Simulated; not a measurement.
# Sn4F12, a composed functional: a self-consistent calculation at fixed positions

Program: an electronic-structure code (development build), plane waves with its own PAW datasets. The cell is a slab in vacuum. It was generated, and needn't be a real material.

## Input

Lengths are in Å, energies in eV and positions fractional. Keys for the starting density, mixing and convergence are left out.

```yaml
crystal:
  lattice:
    - [5.669356, 0.0, 0.0]
    - [3.056719, 4.970242, 0.0]
    - [0.0, 0.0, 21.946142]
  atoms:
    - { symbol: Sn, position: [0.064274, 0.023937, 0.025201] }
    - { symbol: Sn, position: [0.42885, 0.40713, 0.245888] }
    - { symbol: Sn, position: [0.750506, 0.724191, 0.137794] }
    - { symbol: Sn, position: [0.102664, 0.085905, 0.354466] }
    - { symbol: F, position: [0.586291, 0.577847, 0.188837] }
    - { symbol: F, position: [0.971649, 0.935363, 0.39654] }
    - { symbol: F, position: [0.871056, 0.421689, 0.087195] }
    - { symbol: F, position: [0.265116, 0.765774, 0.303597] }
    - { symbol: F, position: [0.892796, 0.878513, 0.08845] }
    - { symbol: F, position: [0.27318, 0.207262, 0.300649] }
    - { symbol: F, position: [0.58822, 0.039086, 0.187073] }
    - { symbol: F, position: [0.958322, 0.392442, 0.399226] }
    - { symbol: F, position: [0.42627, 0.887948, 0.08909] }
    - { symbol: F, position: [0.794396, 0.230925, 0.302081] }
    - { symbol: F, position: [0.050785, 0.576425, 0.18333] }
    - { symbol: F, position: [0.403613, 0.949687, 0.396261] }
kpoints:
  mp_grid: { grid: [4, 4, 1], shift: [0.5, 0.0, 0.0] }
magnetization:
  spin_polarized: false
scf:
  occupations: { method: gaussian, width: 0.114 }
  lower_state_search: "off"
hamiltonian:
  pseudopotentials: { kind: paw }
  xc: { exchange: b88, correlation: vwn5 }
basis:
  ecutwfc: 420
```

## Result

- Free energy: -34233.0930 eV per cell, -2139.5683 eV per atom (its zero depends on the PAW datasets)
- Energy extrapolated to zero smearing: -34233.0687 eV per cell
- Valence electrons: 140
- k-points at the start of the run: 8
- Spin: not polarised

Electrons near each atom are the smooth valence density's integral over a sphere (radii in Å: Sn 1.40, F 0.96). The spheres may overlap, only waves up to 11 Å⁻¹ are summed, and the values aren't ionic charges.

| Atom | Electrons |
|---|---|
| Sn 1 | 11.99 |
| Sn 2 | 12.14 |
| Sn 3 | 13.99 |
| Sn 4 | 14.82 |
| F 5 | 6.83 |
| F 6 | 6.91 |
| F 7 | 6.80 |
| F 8 | 6.79 |
| F 9 | 6.86 |
| F 10 | 6.82 |
| F 11 | 6.81 |
| F 12 | 6.78 |
| F 13 | 6.80 |
| F 14 | 6.82 |
| F 15 | 6.89 |
| F 16 | 6.87 |

Long-wave Fourier components of the smooth valence density, as its integral over the cell times exp(-iG·r), in electrons:

| h k l | d, Å | Re | Im |
|---|---|---|---|
| 0 0 1 | 21.946 | 16.5 | -100 |
| 0 0 2 | 10.973 | -21.8 | -5.69 |
| 0 0 3 | 7.315 | 14.1 | -25.3 |
| 0 0 4 | 5.487 | -24.1 | -11.9 |
| 1 1 0 | 5.018 | 3.09 | -20.2 |
| 0 1 0 | 4.970 | 18.1 | 1.92 |
| 1 1 1 | 4.892 | -12.8 | 2.99 |
| 1 1 -1 | 4.892 | 2.05 | 2.25 |
| 0 1 1 | 4.848 | -2.75 | 12.9 |
| 0 1 -1 | 4.848 | -0.88 | 19.6 |
| 1 0 0 | 4.829 | 15.1 | -1.53 |
| 1 0 1 | 4.716 | -1.83 | 15.3 |
| 1 0 -1 | 4.716 | 1.45 | 16.3 |
| 1 1 2 | 4.564 | 13.0 | 3.74 |

This state isn't known to be the ground state.
